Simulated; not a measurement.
# S2TlZn2, PBE: a self-consistent calculation at fixed positions

Program: an electronic-structure code (development build), plane waves with its own PAW datasets. The cell is a known structure type with other elements put in, then strained and with its atoms displaced. It was generated, and needn't be a real material.

## Input

Lengths are in Å, energies in eV and positions fractional. Keys for the starting density, mixing and convergence are left out.

```yaml
crystal:
  lattice:
    - [0.014724, 3.820873, -0.012592]
    - [3.808662, 0.014724, -0.037412]
    - [1.976477, 1.939603, -6.712485]
  atoms:
    - { symbol: S, position: [0.277981, 0.403741, 0.331364] }
    - { symbol: S, position: [0.61825, 0.626345, 0.679964] }
    - { symbol: Tl, position: [0.934677, 0.044636, 0.009214] }
    - { symbol: Zn, position: [0.672235, 0.267589, 0.496725] }
    - { symbol: Zn, position: [0.227895, 0.797153, 0.539651] }
kpoints:
  mp_grid: { grid: [5, 5, 3], shift: [0.0, 0.5, 0.0] }
magnetization:
  spin_polarized: false
scf:
  occupations: { method: fermi_dirac }
  lower_state_search: "off"
hamiltonian:
  pseudopotentials: { kind: paw }
  xc: pbe
basis:
  ecutwfc: 420
```

## Result

- Free energy: -19886.0747 eV per cell, -3977.2149 eV per atom (its zero depends on the PAW datasets)
- Energy extrapolated to zero smearing: -19886.0440 eV per cell
- Valence electrons: 49
- k-points at the start of the run: 38
- Spin: not polarised

Electrons near each atom are the smooth valence density's integral over a sphere (radii in Å: S 1.32, Tl 1.40, Zn 1.40). The spheres may overlap, only waves up to 11 Å⁻¹ are summed, and the values aren't ionic charges.

| Atom | Electrons |
|---|---|
| S 1 | 5.58 |
| S 2 | 5.78 |
| Tl 3 | 11.18 |
| Zn 4 | 12.08 |
| Zn 5 | 12.04 |

Long-wave Fourier components of the smooth valence density, as its integral over the cell times exp(-iG·r), in electrons:

| h k l | d, Å | Re | Im |
|---|---|---|---|
| 0 0 1 | 6.686 | -15.0 | 1.98 |
| 0 1 1 | 3.681 | 2.30 | -1.24 |
| 1 0 1 | 3.680 | 9.59 | 2.87 |
| 1 0 0 | 3.667 | 1.33 | 1.21 |
| 0 1 0 | 3.644 | 4.28 | -2.13 |
| 0 0 2 | 3.343 | 20.8 | -4.53 |
| 0 1 2 | 2.924 | 16.3 | -5.86 |
| 1 0 2 | 2.910 | 4.12 | 2.61 |
| 1 0 -1 | 2.892 | 11.2 | 5.03 |
| 0 1 -1 | 2.868 | 11.7 | -1.75 |
| 1 1 1 | 2.708 | -4.32 | 1.34 |
| 1 -1 0 | 2.687 | -5.30 | -2.27 |
| 1 1 2 | 2.526 | 16.0 | -1.87 |
| 1 -1 -1 | 2.501 | 13.8 | 11.4 |

This state isn't known to be the ground state.
